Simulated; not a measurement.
# Cr4O6, HSE06: a self-consistent calculation at fixed positions

Program: an electronic-structure code (development build), plane waves with its own PAW datasets. The cell is strained, with displaced atoms. It was generated, and needn't be a real material.

## Input

Lengths are in Å, energies in eV and positions fractional. Keys for the starting density, mixing and convergence are left out.

```yaml
crystal:
  lattice:
    - [5.38982355, 0.01571209, -0.01075631]
    - [3.1043424, 4.34572407, -0.003448]
    - [3.08795834, 1.59230101, 4.09133009]
  atoms:
    - { symbol: Cr, position: [0.09584831, 0.10292496, 0.09410465] }
    - { symbol: Cr, position: [0.39612836, 0.39863221, 0.40372236] }
    - { symbol: Cr, position: [0.89117876, 0.91302171, 0.88985901] }
    - { symbol: Cr, position: [0.59022438, 0.60781432, 0.60686525] }
    - { symbol: O, position: [0.70153595, 0.79517263, 0.25027873] }
    - { symbol: O, position: [0.25085201, 0.68718643, 0.80619959] }
    - { symbol: O, position: [0.78681651, 0.25622413, 0.70836344] }
    - { symbol: O, position: [0.29857684, 0.21224413, 0.74543651] }
    - { symbol: O, position: [0.7438835, 0.295372, 0.21459038] }
    - { symbol: O, position: [0.20207118, 0.75331325, 0.30377491] }
kpoints:
  mp_grid: { grid: [3, 3, 3], shift: [0, 0, 0] }
magnetization:
  spin_polarized: false
scf:
  occupations: { method: fermi_dirac }
hamiltonian:
  pseudopotentials: { kind: paw }
  xc: hse06
basis:
  ecutwfc: 420
```

## Result

The hybrid ran on the mesh above. Its free energy and density were then corrected to a 5×5×5 mesh, by adding the change that a PBE run showed between the two meshes.

- Free energy: -16879.0082 eV per cell, -1687.9008 eV per atom (its zero depends on the PAW datasets)
- Valence electrons: 92
- k-points at the start of the run: 14
- Spin: not polarised

Electrons near each atom are the smooth valence density's integral over a sphere (radii in Å: Cr 1.40, O 0.95). The spheres may overlap, only waves up to 11 Å⁻¹ are summed, and the values aren't ionic charges.

| Atom | Electrons |
|---|---|
| Cr 1 | 18.76 |
| Cr 2 | 19.20 |
| Cr 3 | 18.63 |
| Cr 4 | 19.04 |
| O 5 | 6.44 |
| O 6 | 6.55 |
| O 7 | 6.74 |
| O 8 | 6.65 |
| O 9 | 6.60 |
| O 10 | 6.57 |

Long-wave Fourier components of the smooth valence density, as its integral over the cell times exp(-iG·r), in electrons:

| h k l | d, Å | Re | Im |
|---|---|---|---|
| 1 1 1 | 4.548 | -0.33 | -0.35 |
| 0 0 1 | 4.096 | -0.33 | 1.37 |
| 1 0 0 | 4.084 | -1.04 | 0.04 |
| 0 1 0 | 4.044 | -0.10 | -0.77 |
| 1 1 0 | 3.643 | 22.1 | 1.03 |
| 1 0 1 | 3.614 | 21.5 | 0.29 |
| 0 1 1 | 3.600 | 21.5 | -0.94 |
| 2 1 1 | 2.678 | -35.4 | -1.33 |
| 1 1 2 | 2.668 | -35.5 | 0.45 |
| 1 2 1 | 2.650 | -35.1 | -0.14 |
| 1 0 -1 | 2.480 | 24.7 | 1.08 |
| 0 1 -1 | 2.467 | 24.2 | -0.44 |
| 1 -1 0 | 2.448 | 24.5 | 2.46 |
| 2 2 1 | 2.308 | -0.15 | -0.55 |

This state isn't known to be the ground state.
